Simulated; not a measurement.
# CoFe, PBE with spin-orbit coupling: a self-consistent calculation at fixed positions

Program: an electronic-structure code (development build), plane waves with its own PAW datasets. The cell is a known structure type with other elements put in, at an estimated volume. It was generated, and needn't be a real material.

## Input

Lengths are in Å, energies in eV and positions fractional. Keys for the starting density, mixing and convergence are left out.

```yaml
crystal:
  lattice:
    - [2.61056877, 0.0, 0.0]
    - [-1.30528439, 2.26081887, 0.0]
    - [0.0, 0.0, 4.22912141]
  atoms:
    - { symbol: Co, position: [0.333333333, 0.666666667, 0.25], spin: 2.47, spin_axis: [0.0, 0.0, 1.0] }
    - { symbol: Fe, position: [0.666666667, 0.333333333, 0.75], spin: 3.29, spin_axis: [1.0, 0.0, 0.0] }
kpoints:
  mp_grid: { grid: [8, 8, 4], shift: [0.0, 0.0, 0.0] }
magnetization:
  noncollinear: true
  spin_orbit: true
scf:
  occupations: { method: fermi_dirac }
hamiltonian:
  pseudopotentials: { kind: paw_fr }
  xc: pbe
basis:
  ecutwfc: 420
```

## Result

The moments were held by a constraint that the input above leaves out: spin_locking {"lock_directions": true}.

- Free energy: -9606.6494 eV per cell, -4803.3247 eV per atom (its zero depends on the PAW datasets)
- Energy extrapolated to zero smearing: -9606.5927 eV per cell
- Valence electrons: 33
- k-points at the start of the run: 144
- Spin: spinor wavefunctions
- Total spin moment of the cell: about (2.5, 0.0, 1.5) μB

Electrons near each atom are the smooth valence density's integral over a sphere (radii in Å: Co 1.39, Fe 1.40). The spheres may overlap, only waves up to 11 Å⁻¹ are summed, and the values aren't ionic charges. The spin moments are the program's own, under a smooth weight round each atom that overlaps its neighbours', so an atom can show some of a neighbour's spin and they needn't add up to the total.

| Atom | Electrons | Spin moment (x, y, z), μB |
|---|---|---|
| Co 1 | 16.73 | 0.02, 0.00, 1.48 |
| Fe 2 | 15.76 | 2.40, 0.00, 0.00 |

Long-wave Fourier components of the smooth valence density, as its integral over the cell times exp(-iG·r), in electrons:

| h k l | d, Å | Re | Im |
|---|---|---|---|
| 0 0 1 | 4.229 | 0.00 | -1.11 |
| 1 -1 0 | 2.261 | -9.91 | 1.02 |
| 1 0 0 | 2.261 | -9.91 | -1.02 |
| 0 1 0 | 2.261 | -9.91 | 1.02 |
| 0 0 2 | 2.115 | -18.8 | 0.00 |
| 1 -1 1 | 1.994 | 15.4 | 0.58 |
| 1 -1 -1 | 1.994 | -15.4 | -0.58 |
| 1 0 1 | 1.994 | -15.4 | 0.58 |
| 1 0 -1 | 1.994 | 15.4 | -0.58 |
| 0 1 1 | 1.994 | 15.4 | 0.58 |
| 0 1 -1 | 1.994 | -15.4 | -0.58 |
| 1 0 2 | 1.544 | 6.78 | 0.97 |
| 1 0 -2 | 1.544 | 6.78 | 0.97 |
| 1 -1 2 | 1.544 | 6.78 | -0.97 |
